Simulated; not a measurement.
# Sb2Te2Se, PBE: a self-consistent calculation at fixed positions

Program: an electronic-structure code (development build), plane waves with its own PAW datasets. The cell is a slab in vacuum. It was generated, and needn't be a real material.

## Input

Lengths are in Å, energies in eV and positions fractional. Keys for the starting density, mixing and convergence are left out.

```yaml
crystal:
  lattice:
    - [4.331939, 0.0, 0.0]
    - [2.356199, -3.653496, 0.0]
    - [0.0, 0.0, 20.375647]
  atoms:
    - { symbol: Sb, position: [0.54173, 0.852724, 0.456927] }
    - { symbol: Sb, position: [0.645489, 0.686815, 0.134967] }
    - { symbol: Te, position: [0.975977, 0.069827, 0.367665] }
    - { symbol: Te, position: [0.291937, 0.406061, 0.235363] }
    - { symbol: Se, position: [0.004942, 0.064837, 0.05083] }
kpoints:
  mp_grid: { grid: [5, 5, 1], shift: [0.5, 0.0, 0.0] }
magnetization:
  spin_polarized: false
scf:
  occupations: { method: fermi_dirac }
  lower_state_search: "off"
hamiltonian:
  pseudopotentials: { kind: paw }
  xc: pbe
basis:
  ecutwfc: 420
```

## Result

- Free energy: -32397.3109 eV per cell, -6479.4622 eV per atom (its zero depends on the PAW datasets)
- Energy extrapolated to zero smearing: -32397.2482 eV per cell
- Valence electrons: 78
- k-points at the start of the run: 13
- Spin: not polarised

Electrons near each atom are the smooth valence density's integral over a sphere (radii in Å: Sb 1.40, Te 1.40, Se 1.40). The spheres may overlap, only waves up to 11 Å⁻¹ are summed, and the values aren't ionic charges.

| Atom | Electrons |
|---|---|
| Sb 1 | 12.92 |
| Sb 2 | 12.79 |
| Te 3 | 13.93 |
| Te 4 | 13.97 |
| Se 5 | 14.76 |

Long-wave Fourier components of the smooth valence density, as the integral over the cell of the density times exp(-iG·r), in electrons:

| h k l | d, Å | Re | Im |
|---|---|---|---|
| 0 0 1 | 20.376 | 1.45 | -47.4 |
| 0 0 2 | 10.188 | 6.41 | -3.59 |
| 0 0 3 | 6.792 | -4.08 | -23.8 |
| 0 0 4 | 5.094 | -2.52 | 2.80 |
| 0 0 5 | 4.075 | 3.74 | -14.4 |
| 1 1 0 | 3.811 | 4.89 | -13.3 |
| 1 1 1 | 3.745 | 5.67 | -3.39 |
| 1 1 -1 | 3.745 | 9.47 | 0.15 |
| 0 1 0 | 3.654 | 14.1 | 1.98 |
| 1 0 0 | 3.640 | 4.00 | 1.45 |
| 0 1 1 | 3.596 | -6.95 | -4.12 |
| 0 1 -1 | 3.596 | -3.50 | -3.20 |
| 1 0 1 | 3.584 | 6.75 | -1.35 |
| 1 0 -1 | 3.584 | 11.9 | 1.94 |

This state isn't known to be the ground state.
